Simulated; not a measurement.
# Gd4N4, RPBE: a self-consistent calculation at fixed positions

Program: an electronic-structure code (development build), plane waves with its own PAW datasets. The cell is strained, with displaced atoms. It was generated, and needn't be a real material.

## Input

Lengths are in Å, energies in eV and positions fractional. Keys for the starting density, mixing and convergence are left out.

```yaml
crystal:
  lattice:
    - [-2.795139, 4.968719, 2.441835]
    - [2.537484, -2.652005, 4.961306]
    - [2.563789, 2.430609, -0.12385]
  atoms:
    - { symbol: Gd, position: [0.000974, 0.999115, 0.99349] }
    - { symbol: Gd, position: [0.996883, 0.494725, 0.476494] }
    - { symbol: Gd, position: [0.500735, 0.755025, 0.740235] }
    - { symbol: Gd, position: [0.492591, 0.249321, 0.258708] }
    - { symbol: "N", position: [0.247482, 0.379592, 0.87911] }
    - { symbol: "N", position: [0.247272, 0.883464, 0.377421] }
    - { symbol: "N", position: [0.771951, 0.128965, 0.622298] }
    - { symbol: "N", position: [0.760213, 0.62893, 0.126511] }
kpoints:
  mp_grid: { grid: [3, 3, 5], shift: [0.0, 0.0, 0.5] }
magnetization:
  spin_polarized: false
scf:
  occupations: { method: fermi_dirac, width: 0.0222 }
  lower_state_search: "off"
hamiltonian:
  pseudopotentials: { kind: paw }
  xc: rpbe
basis:
  ecutwfc: 420
```

## Result

- Free energy: -38895.2729 eV per cell, -4861.9091 eV per atom (its zero depends on the PAW datasets)
- Energy extrapolated to zero smearing: -38895.2392 eV per cell
- Valence electrons: 92
- k-points at the start of the run: 23
- Spin: not polarised

Electrons near each atom are the smooth valence density's integral over a sphere (radii in Å: Gd 1.40, N 1.02). The spheres may overlap, only waves up to 11 Å⁻¹ are summed, and the values aren't ionic charges.

| Atom | Electrons |
|---|---|
| Gd 1 | 15.92 |
| Gd 2 | 15.91 |
| Gd 3 | 15.85 |
| Gd 4 | 15.87 |
| N 5 | 4.73 |
| N 6 | 4.73 |
| N 7 | 4.73 |
| N 8 | 4.73 |

Long-wave Fourier components of the smooth valence density, as its integral over the cell times exp(-iG·r), in electrons:

| h k l | d, Å | Re | Im |
|---|---|---|---|
| 0 1 0 | 6.029 | 0.64 | -0.52 |
| 1 0 0 | 5.925 | 1.14 | -0.49 |
| 1 -1 0 | 4.762 | 0.56 | 0.17 |
| 1 1 0 | 3.837 | -0.96 | -1.00 |
| 0 0 1 | 3.455 | -1.29 | -1.36 |
| 1 0 1 | 3.301 | 0.74 | -1.37 |
| 1 -1 1 | 3.024 | -0.86 | 0.94 |
| 0 1 1 | 3.024 | -0.47 | 2.63 |
| 0 2 0 | 3.014 | 0.23 | 1.38 |
| 0 1 -1 | 2.972 | 27.7 | -1.58 |
| 2 0 0 | 2.962 | 27.9 | 2.33 |
| 1 -2 0 | 2.952 | 27.7 | 0.01 |
| 2 -1 0 | 2.915 | -1.04 | 0.06 |
| 1 1 1 | 2.782 | 26.2 | 3.66 |

This state isn't known to be the ground state.
